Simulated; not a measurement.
# Nb2S2C, r2SCAN +U: a self-consistent calculation at fixed positions

Program: an electronic-structure code (development build), plane waves with its own PAW datasets. The cell is strained, with displaced atoms. It was generated, and needn't be a real material.

## Input

Lengths are in Å, energies in eV and positions fractional. Keys for the starting density, mixing and convergence are left out.

```yaml
crystal:
  lattice:
    - [3.15678, 0.001271, 0.00299]
    - [-1.577289, 2.704689, -0.007186]
    - [0.007817, -0.017181, 8.252451]
  atoms:
    - { symbol: Nb, position: [0.282304, 0.610983, 0.130062] }
    - { symbol: Nb, position: [0.656816, 0.307198, 0.862416] }
    - { symbol: S, position: [0.357286, 0.677027, 0.664293] }
    - { symbol: S, position: [0.680918, 0.364008, 0.327935] }
    - { symbol: C, position: [0.007132, 0.972303, 0.991702] }
kpoints:
  mp_grid: { grid: [7, 7, 2], shift: [0.5, 0.0, 0.0] }
magnetization:
  spin_polarized: false
scf:
  occupations: { method: fermi_dirac }
  lower_state_search: "off"
hamiltonian:
  pseudopotentials: { kind: paw }
  xc: r2scan
  hubbard:
    projectors: all-electron-ortho-atomic
    sites: [{ species: Nb, l: d, u_eff: 2.69 }]
basis:
  ecutwfc: 500
```

## Result

- Free energy: -11187.9581 eV per cell, -2237.5916 eV per atom (its zero depends on the PAW datasets)
- Energy extrapolated to zero smearing: -11187.9445 eV per cell
- Valence electrons: 42
- k-points at the start of the run: 50
- Spin: not polarised

Electrons near each atom are the smooth valence density's integral over a sphere (radii in Å: Nb 1.40, S 1.32, C 1.06). The spheres may overlap, only waves up to 11 Å⁻¹ are summed, and the values aren't ionic charges.

| Atom | Electrons |
|---|---|
| Nb 1 | 12.00 |
| Nb 2 | 12.04 |
| S 3 | 5.54 |
| S 4 | 5.55 |
| C 5 | 4.38 |

Eigenvalues of the Hubbard occupation matrices (for one spin):

- Nb 1 4d: 0.36 0.40 0.40 0.42 0.45
- Nb 2 4d: 0.35 0.38 0.41 0.43 0.45

Long-wave Fourier components of the smooth valence density, as the integral over the cell of the density times exp(-iG·r), in electrons:

| h k l | d, Å | Re | Im |
|---|---|---|---|
| 0 0 1 | 8.252 | 14.1 | 0.44 |
| 0 0 2 | 4.126 | -2.88 | 0.02 |
| 0 0 3 | 2.751 | -3.22 | -0.03 |
| 1 0 0 | 2.728 | -4.68 | -0.70 |
| 1 -1 0 | 2.726 | -6.13 | -0.08 |
| 0 1 0 | 2.705 | -6.98 | -1.08 |
| 1 -1 1 | 2.591 | 2.80 | -0.57 |
| 1 0 -1 | 2.590 | 4.96 | 0.94 |
| 1 0 1 | 2.589 | -4.43 | -2.66 |
| 1 -1 -1 | 2.585 | -5.17 | 0.36 |
| 0 1 -1 | 2.574 | -4.97 | -2.95 |
| 0 1 1 | 2.567 | 2.56 | 1.37 |
| 1 -1 2 | 2.278 | 12.8 | -0.19 |
| 1 0 -2 | 2.276 | 13.2 | 0.58 |

This state isn't known to be the ground state.
